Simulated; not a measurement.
# W2P2Sn10, r2SCAN: a self-consistent calculation at fixed positions

Program: an electronic-structure code (development build), plane waves with its own PAW datasets. The cell is a known structure type with other elements put in, at an estimated volume. It was generated, and needn't be a real material.

## Input

Lengths are in Å, energies in eV and positions fractional. Keys for the starting density, mixing and convergence are left out.

```yaml
crystal:
  lattice:
    - [4.916056, 4.788883, 0.0]
    - [4.916056, -4.788883, 0.0]
    - [4.594573, 0.0, -8.516808]
  atoms:
    - { symbol: W, position: [0.7413, 0.2587, 0.5] }
    - { symbol: W, position: [0.2587, 0.7413, 0.0] }
    - { symbol: P, position: [0.84884, 0.61936, 0.7769] }
    - { symbol: P, position: [0.61936, 0.84884, 0.2769] }
    - { symbol: Sn, position: [0.06938, 0.41242, 0.2719] }
    - { symbol: Sn, position: [0.41242, 0.06938, 0.7719] }
    - { symbol: Sn, position: [0.91114, 0.87586, 0.5856] }
    - { symbol: Sn, position: [0.87586, 0.91114, 0.0856] }
    - { symbol: Sn, position: [0.09466, 0.54734, 0.8585] }
    - { symbol: Sn, position: [0.54734, 0.09466, 0.3585] }
    - { symbol: Sn, position: [0.7976, 0.3784, 0.72023] }
    - { symbol: Sn, position: [0.3784, 0.7976, 0.22023] }
    - { symbol: Sn, position: [0.5537, 0.5449, 0.9492] }
    - { symbol: Sn, position: [0.5449, 0.5537, 0.4492] }
kpoints:
  mp_grid: { grid: [3, 3, 2], shift: [0.5, 0.5, 0.0] }
magnetization:
  spin_polarized: false
scf:
  occupations: { method: fermi_dirac }
  lower_state_search: "off"
hamiltonian:
  pseudopotentials: { kind: paw }
  xc: r2scan
basis:
  ecutwfc: 500
```

## Result

- Free energy: -82670.9494 eV per cell, -5905.0678 eV per atom (its zero depends on the PAW datasets)
- Energy extrapolated to zero smearing: -82670.8003 eV per cell
- Valence electrons: 178
- k-points at the start of the run: 8
- Spin: not polarised

Electrons near each atom are the smooth valence density's integral over a sphere (radii in Å: W 1.40, P 1.39, Sn 1.40). The spheres may overlap, only waves up to 11 Å⁻¹ are summed, and the values aren't ionic charges.

| Atom | Electrons |
|---|---|
| W 1 | 12.69 |
| W 2 | 12.69 |
| P 3 | 6.83 |
| P 4 | 6.83 |
| Sn 5 | 12.30 |
| Sn 6 | 12.30 |
| Sn 7 | 12.64 |
| Sn 8 | 12.64 |
| Sn 9 | 12.58 |
| Sn 10 | 12.58 |
| Sn 11 | 12.77 |
| Sn 12 | 12.77 |
| Sn 13 | 12.80 |
| Sn 14 | 12.80 |

Long-wave Fourier components of the smooth valence density, as its integral over the cell times exp(-iG·r), in electrons:

| h k l | d, Å | Re | Im |
|---|---|---|---|
| 0 1 0 | 6.421 | -12.1 | 16.8 |
| 1 0 0 | 6.421 | -12.1 | 16.8 |
| 0 1 1 | 6.305 | 1.94 | 18.1 |
| 1 0 1 | 6.305 | -1.94 | -18.1 |
| 1 -1 0 | 4.789 | -29.5 | 0.00 |
| 0 1 -1 | 4.431 | -15.5 | 39.2 |
| 1 0 -1 | 4.431 | 15.5 | -39.2 |
| 1 1 0 | 4.327 | 11.6 | 2.16 |
| 0 1 2 | 4.318 | 7.35 | -11.5 |
| 1 0 2 | 4.318 | 7.35 | -11.5 |
| 0 0 2 | 4.258 | -2.38 | 14.6 |
| 1 1 2 | 4.188 | 58.3 | -0.54 |
| 1 -1 1 | 4.174 | 30.4 | 7.34 |
| 1 -1 -1 | 4.174 | -30.4 | 7.34 |

This state isn't known to be the ground state.
